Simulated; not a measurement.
# Co2O6KPr, r2SCAN: a self-consistent calculation at fixed positions

Program: an electronic-structure code (development build), plane waves with its own PAW datasets. The cell is a known structure type with other elements put in, at an estimated volume. It was generated, and needn't be a real material.

## Input

Lengths are in Å, energies in eV and positions fractional. Keys for the starting density, mixing and convergence are left out.

```yaml
crystal:
  lattice:
    - [3.87395, 0.0, 0.0]
    - [0.0, 3.87395, 0.0]
    - [0.0, 0.0, 7.564717]
  atoms:
    - { symbol: Co, position: [0.5, 0.5, 0.25] }
    - { symbol: Co, position: [0.5, 0.5, 0.75] }
    - { symbol: O, position: [0.5, 0.0, 0.2217] }
    - { symbol: O, position: [0.0, 0.5, 0.2217] }
    - { symbol: O, position: [0.5, 0.0, 0.7783] }
    - { symbol: O, position: [0.0, 0.5, 0.7783] }
    - { symbol: K, position: [0.0, 0.0, 0.0] }
    - { symbol: Pr, position: [0.0, 0.0, 0.5] }
    - { symbol: O, position: [0.5, 0.5, 0.0] }
    - { symbol: O, position: [0.5, 0.5, 0.5] }
kpoints:
  mp_grid: { grid: [5, 5, 3], shift: [0.5, 0.5, 0.0] }
magnetization:
  spin_polarized: false
scf:
  occupations: { method: fermi_dirac, width: 0.0367 }
hamiltonian:
  pseudopotentials: { kind: paw }
  xc: r2scan
basis:
  ecutwfc: 500
```

## Result

- Free energy: -22163.1066 eV per cell, -2216.3107 eV per atom (its zero depends on the PAW datasets)
- Energy extrapolated to zero smearing: -22163.0656 eV per cell
- Valence electrons: 92
- k-points at the start of the run: 38 (the crystal's symmetry wasn't imposed)
- Spin: not polarised

Electrons near each atom are the smooth valence density's integral over a sphere (radii in Å: Co 1.39, O 0.95, K 1.40, Pr 1.40). The spheres may overlap, only waves up to 11 Å⁻¹ are summed, and the values aren't ionic charges.

| Atom | Electrons |
|---|---|
| Co 1 | 17.58 |
| Co 2 | 17.58 |
| O 3 | 5.60 |
| O 4 | 5.60 |
| O 5 | 5.60 |
| O 6 | 5.60 |
| K 7 | 8.01 |
| Pr 8 | 10.09 |
| O 9 | 5.58 |
| O 10 | 5.72 |

Long-wave Fourier components of the smooth valence density, as its integral over the cell times exp(-iG·r), in electrons:

| h k l | d, Å | Re | Im |
|---|---|---|---|
| 0 0 1 | 7.565 | 1.32 | 0.00 |
| 0 1 0 | 3.874 | -24.0 | 0.00 |
| 1 0 0 | 3.874 | -24.0 | 0.00 |
| 0 0 2 | 3.782 | -22.8 | 0.00 |
| 0 1 1 | 3.448 | -0.73 | 0.00 |
| 0 1 -1 | 3.448 | -0.73 | 0.00 |
| 1 0 1 | 3.448 | -0.73 | 0.00 |
| 1 0 -1 | 3.448 | -0.73 | 0.00 |
| 1 1 0 | 2.739 | 24.6 | 0.00 |
| 1 -1 0 | 2.739 | 24.6 | 0.00 |
| 0 1 2 | 2.706 | 24.4 | 0.00 |
| 0 1 -2 | 2.706 | 24.4 | 0.00 |
| 1 0 2 | 2.706 | 24.4 | 0.00 |
| 1 0 -2 | 2.706 | 24.4 | 0.00 |

This state isn't known to be the ground state.
